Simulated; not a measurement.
# Ta3N3, PBE: a self-consistent calculation at fixed positions

Program: an electronic-structure code (development build), plane waves with its own PAW datasets. The cell matches entry 2106407 of the Crystallography Open Database, at 1.025 times its volume per atom.

## Input

Lengths are in Å, energies in eV and positions fractional. Keys for the starting density, mixing and convergence are left out.

```yaml
crystal:
  lattice:
    - [5.238608, 0.0, 0.0]
    - [-2.619304, 4.53677, 0.0]
    - [0.0, 0.0, 2.934871]
  atoms:
    - { symbol: Ta, position: [0.3333, 0.6667, 0.5] }
    - { symbol: Ta, position: [0.6667, 0.3333, 0.5] }
    - { symbol: Ta, position: [0.0, 0.0, 0.0] }
    - { symbol: "N", position: [0.3928, 0.0, 0.0] }
    - { symbol: "N", position: [0.6072, 0.6072, 0.0] }
    - { symbol: "N", position: [0.0, 0.3928, 0.0] }
kpoints:
  mp_grid: { grid: [4, 4, 6], shift: [0.0, 0.0, 0.0] }
magnetization:
  spin_polarized: false
scf:
  occupations: { method: fermi_dirac }
  lower_state_search: "off"
hamiltonian:
  pseudopotentials: { kind: paw }
  xc: pbe
basis:
  ecutwfc: 420
```

## Result

- Free energy: -30955.7519 eV per cell, -5159.2920 eV per atom (its zero depends on the PAW datasets)
- Energy extrapolated to zero smearing: -30955.7356 eV per cell
- Valence electrons: 54
- k-points at the start of the run: 28
- Spin: not polarised

Electrons near each atom are the smooth valence density's integral over a sphere (radii in Å: Ta 1.40, N 1.02). The spheres may overlap, only waves up to 11 Å⁻¹ are summed, and the values aren't ionic charges.

| Atom | Electrons |
|---|---|
| Ta 1 | 11.57 |
| Ta 2 | 11.57 |
| Ta 3 | 11.53 |
| N 4 | 5.12 |
| N 5 | 5.12 |
| N 6 | 5.12 |

Long-wave Fourier components of the smooth valence density, as its integral over the cell times exp(-iG·r), in electrons:

| h k l | d, Å | Re | Im |
|---|---|---|---|
| 0 1 0 | 4.537 | -2.30 | 0.00 |
| 1 0 0 | 4.537 | -2.30 | 0.00 |
| 1 -1 0 | 4.537 | -2.31 | 0.00 |
| 0 0 1 | 2.935 | 3.50 | 0.00 |
| 1 1 0 | 2.619 | 12.4 | -6.70 |
| 1 -2 0 | 2.619 | 12.4 | -6.70 |
| 2 -1 0 | 2.619 | 12.4 | 6.70 |
| 0 1 1 | 2.464 | 8.34 | 0.00 |
| 0 1 -1 | 2.464 | 8.34 | 0.00 |
| 1 0 1 | 2.464 | 8.34 | 0.00 |
| 1 0 -1 | 2.464 | 8.34 | 0.00 |
| 1 -1 1 | 2.464 | 8.34 | 0.00 |
| 1 -1 -1 | 2.464 | 8.34 | 0.00 |
| 0 2 0 | 2.268 | 3.73 | 0.00 |

This state isn't known to be the ground state.
